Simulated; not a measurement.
# In4W2, PBE: a self-consistent calculation at fixed positions

Program: an electronic-structure code (development build), plane waves with its own PAW datasets. The cell is a known structure type with other elements put in, then strained and with its atoms displaced. It was generated, and needn't be a real material.

## Input

Lengths are in Å, energies in eV and positions fractional. Keys for the starting density, mixing and convergence are left out.

```yaml
crystal:
  lattice:
    - [5.065244, -0.051953, 0.039326]
    - [-2.577615, 4.445369, 0.045033]
    - [0.046968, 0.08922, 6.062885]
  atoms:
    - { symbol: In, position: [0.995398, 0.000272, 0.000369] }
    - { symbol: In, position: [0.001855, 0.00227, 0.503025] }
    - { symbol: In, position: [0.327216, 0.668343, 0.747926] }
    - { symbol: In, position: [0.67798, 0.336007, 0.253715] }
    - { symbol: W, position: [0.34404, 0.671826, 0.259171] }
    - { symbol: W, position: [0.683756, 0.339728, 0.746999] }
kpoints:
  mp_grid: { grid: [4, 4, 3], shift: [0.5, 0.5, 0.5] }
magnetization:
  spin_polarized: false
scf:
  occupations: { method: fermi_dirac }
  lower_state_search: "off"
hamiltonian:
  pseudopotentials: { kind: paw }
  xc: pbe
basis:
  ecutwfc: 420
```

## Result

- Free energy: -43154.6477 eV per cell, -7192.4413 eV per atom (its zero depends on the PAW datasets)
- Energy extrapolated to zero smearing: -43154.5157 eV per cell
- Valence electrons: 80
- k-points at the start of the run: 24
- Spin: not polarised

Electrons near each atom are the smooth valence density's integral over a sphere (radii in Å: In 1.40, W 1.40). The spheres may overlap, only waves up to 11 Å⁻¹ are summed, and the values aren't ionic charges.

| Atom | Electrons |
|---|---|
| In 1 | 11.39 |
| In 2 | 11.40 |
| In 3 | 11.55 |
| In 4 | 11.54 |
| W 5 | 12.08 |
| W 6 | 12.09 |

Long-wave Fourier components of the smooth valence density, as its integral over the cell times exp(-iG·r), in electrons:

| h k l | d, Å | Re | Im |
|---|---|---|---|
| 0 0 1 | 6.060 | -1.31 | 0.20 |
| 1 -1 0 | 4.433 | -1.53 | 0.90 |
| 0 1 0 | 4.417 | -0.50 | 0.35 |
| 1 0 0 | 4.354 | 0.98 | 1.17 |
| 0 1 1 | 3.621 | 0.54 | -0.34 |
| 1 0 1 | 3.585 | 0.80 | 1.78 |
| 1 -1 -1 | 3.580 | 0.18 | 0.61 |
| 1 -1 1 | 3.577 | 0.82 | -0.59 |
| 0 1 -1 | 3.520 | 0.52 | 0.09 |
| 1 0 -1 | 3.490 | 0.10 | -0.68 |
| 0 0 2 | 3.030 | -14.8 | 0.41 |
| 1 -2 0 | 2.569 | 37.7 | 0.29 |
| 0 1 2 | 2.534 | 24.7 | -0.92 |
| 2 -1 0 | 2.532 | 36.8 | -1.51 |

This state isn't known to be the ground state.
